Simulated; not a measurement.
# Te4Ir2Cl2, a composed functional: a self-consistent calculation at fixed positions

Program: an electronic-structure code (development build), plane waves with its own PAW datasets. The cell is a known structure type with other elements put in, then strained and with its atoms displaced. It was generated, and needn't be a real material.

## Input

Lengths are in Å, energies in eV and positions fractional. Keys for the starting density, mixing and convergence are left out.

```yaml
crystal:
  lattice:
    - [3.934196, 0.011876, 0.023561]
    - [1.949569, -5.888473, -0.085123]
    - [-0.051418, -0.143277, -8.859609]
  atoms:
    - { symbol: Te, position: [0.552769, 0.836678, 0.934754] }
    - { symbol: Te, position: [0.434974, 0.22115, 0.433196] }
    - { symbol: Te, position: [0.434302, 0.256231, 0.048302] }
    - { symbol: Te, position: [0.592467, 0.806025, 0.549594] }
    - { symbol: Ir, position: [0.08996, 0.888868, 0.745207] }
    - { symbol: Ir, position: [0.843466, 0.129422, 0.226551] }
    - { symbol: Cl, position: [0.80331, 0.343836, 0.73878] }
    - { symbol: Cl, position: [0.184804, 0.689052, 0.249558] }
kpoints:
  mp_grid: { grid: [5, 3, 2], shift: [0.0, 0.0, 0.0] }
magnetization:
  spin_polarized: false
scf:
  occupations: { method: fermi_dirac }
  lower_state_search: "off"
hamiltonian:
  pseudopotentials: { kind: paw }
  xc: { exchange: r2scan, correlation: pbe }
basis:
  ecutwfc: 500
```

## Result

- Free energy: -54036.0055 eV per cell, -6754.5007 eV per atom (its zero depends on the PAW datasets)
- Energy extrapolated to zero smearing: -54035.8975 eV per cell
- Valence electrons: 112
- k-points at the start of the run: 16
- Spin: not polarised

Electrons near each atom are the smooth valence density's integral over a sphere (radii in Å: Te 1.40, Ir 1.40, Cl 1.28). The spheres may overlap, only waves up to 11 Å⁻¹ are summed, and the values aren't ionic charges.

| Atom | Electrons |
|---|---|
| Te 1 | 14.23 |
| Te 2 | 14.18 |
| Te 3 | 14.41 |
| Te 4 | 14.16 |
| Ir 5 | 15.99 |
| Ir 6 | 16.27 |
| Cl 7 | 6.16 |
| Cl 8 | 6.19 |

Long-wave Fourier components of the smooth valence density, as its integral over the cell times exp(-iG·r), in electrons:

| h k l | d, Å | Re | Im |
|---|---|---|---|
| 0 0 1 | 8.856 | 1.50 | 0.12 |
| 0 1 0 | 5.892 | 29.3 | -3.15 |
| 0 1 1 | 4.981 | -25.5 | -0.04 |
| 0 1 -1 | 4.833 | 26.4 | -6.86 |
| 0 0 2 | 4.428 | 0.10 | -1.48 |
| 1 0 0 | 3.738 | -19.9 | 4.59 |
| 1 1 0 | 3.725 | 1.87 | 8.96 |
| 0 1 2 | 3.596 | -6.27 | -0.09 |
| 0 1 -2 | 3.486 | -3.02 | -2.20 |
| 1 0 -1 | 3.470 | -2.36 | -4.51 |
| 1 1 -1 | 3.435 | -14.2 | 4.12 |
| 1 1 1 | 3.433 | 21.0 | -0.87 |
| 1 0 1 | 3.418 | 1.25 | 2.01 |
| 0 0 3 | 2.952 | -2.30 | -0.67 |

This state isn't known to be the ground state.
